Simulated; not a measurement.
# Y2Pd4Si4, PBE: a self-consistent calculation at fixed positions

Program: an electronic-structure code (development build), plane waves with its own PAW datasets. The cell is a slab in vacuum. It was generated, and needn't be a real material.

## Input

Lengths are in Å, energies in eV and positions fractional. Keys for the starting density, mixing and convergence are left out.

```yaml
crystal:
  lattice:
    - [4.249178, 0.0, 0.0]
    - [1.962936, 5.301009, 0.0]
    - [0.0, 0.0, 18.51551]
  atoms:
    - { symbol: "Y", position: [0.948213, 0.076777, 0.068658] }
    - { symbol: "Y", position: [0.774609, 0.319683, 0.283721] }
    - { symbol: Pd, position: [0.23165, 0.516806, 0.017804] }
    - { symbol: Pd, position: [0.078402, 0.758582, 0.22779] }
    - { symbol: Pd, position: [0.643133, 0.64089, 0.11826] }
    - { symbol: Pd, position: [0.491946, 0.875954, 0.3359] }
    - { symbol: Si, position: [0.268924, 0.421692, 0.151679] }
    - { symbol: Si, position: [0.103803, 0.652188, 0.359083] }
    - { symbol: Si, position: [0.471966, 0.996961, 0.206704] }
    - { symbol: Si, position: [0.351062, 0.225196, 0.422768] }
kpoints:
  mp_grid: { grid: [5, 4, 1], shift: [0.0, 0.0, 0.0] }
magnetization:
  spin_polarized: false
scf:
  occupations: { method: fermi_dirac }
  lower_state_search: "off"
hamiltonian:
  pseudopotentials: { kind: paw }
  xc: pbe
basis:
  ecutwfc: 420
```

## Result

- Free energy: -38135.1231 eV per cell, -3813.5123 eV per atom (its zero depends on the PAW datasets)
- Energy extrapolated to zero smearing: -38134.9922 eV per cell
- Valence electrons: 110
- k-points at the start of the run: 11
- Spin: not polarised

Electrons near each atom are the smooth valence density's integral over a sphere (radii in Å: Y 1.40, Pd 1.40, Si 1.40). The spheres may overlap, only waves up to 11 Å⁻¹ are summed, and the values aren't ionic charges.

| Atom | Electrons |
|---|---|
| Y 1 | 8.68 |
| Y 2 | 8.80 |
| Pd 3 | 17.14 |
| Pd 4 | 17.56 |
| Pd 5 | 17.38 |
| Pd 6 | 17.45 |
| Si 7 | 3.64 |
| Si 8 | 3.31 |
| Si 9 | 3.54 |
| Si 10 | 2.93 |

Long-wave Fourier components of the smooth valence density, as its integral over the cell times exp(-iG·r), in electrons:

| h k l | d, Å | Re | Im |
|---|---|---|---|
| 0 0 1 | 18.515 | 28.9 | -73.5 |
| 0 0 2 | 9.258 | -11.9 | -12.8 |
| 0 0 3 | 6.172 | 19.7 | -8.65 |
| 0 1 0 | 5.301 | -10.6 | 27.1 |
| 0 1 1 | 5.096 | 2.59 | 4.16 |
| 0 1 -1 | 5.096 | -44.1 | 6.52 |
| 0 0 4 | 4.629 | 3.17 | -22.0 |
| 0 1 2 | 4.600 | -8.85 | 1.13 |
| 0 1 -2 | 4.600 | -20.4 | -28.7 |
| 0 1 3 | 4.021 | -1.81 | 2.57 |
| 0 1 -3 | 4.021 | 3.47 | -8.80 |
| 1 0 0 | 3.985 | -3.12 | -6.22 |
| 1 1 0 | 3.902 | 2.78 | 1.12 |
| 1 0 1 | 3.896 | 11.5 | -1.70 |

This state isn't known to be the ground state.
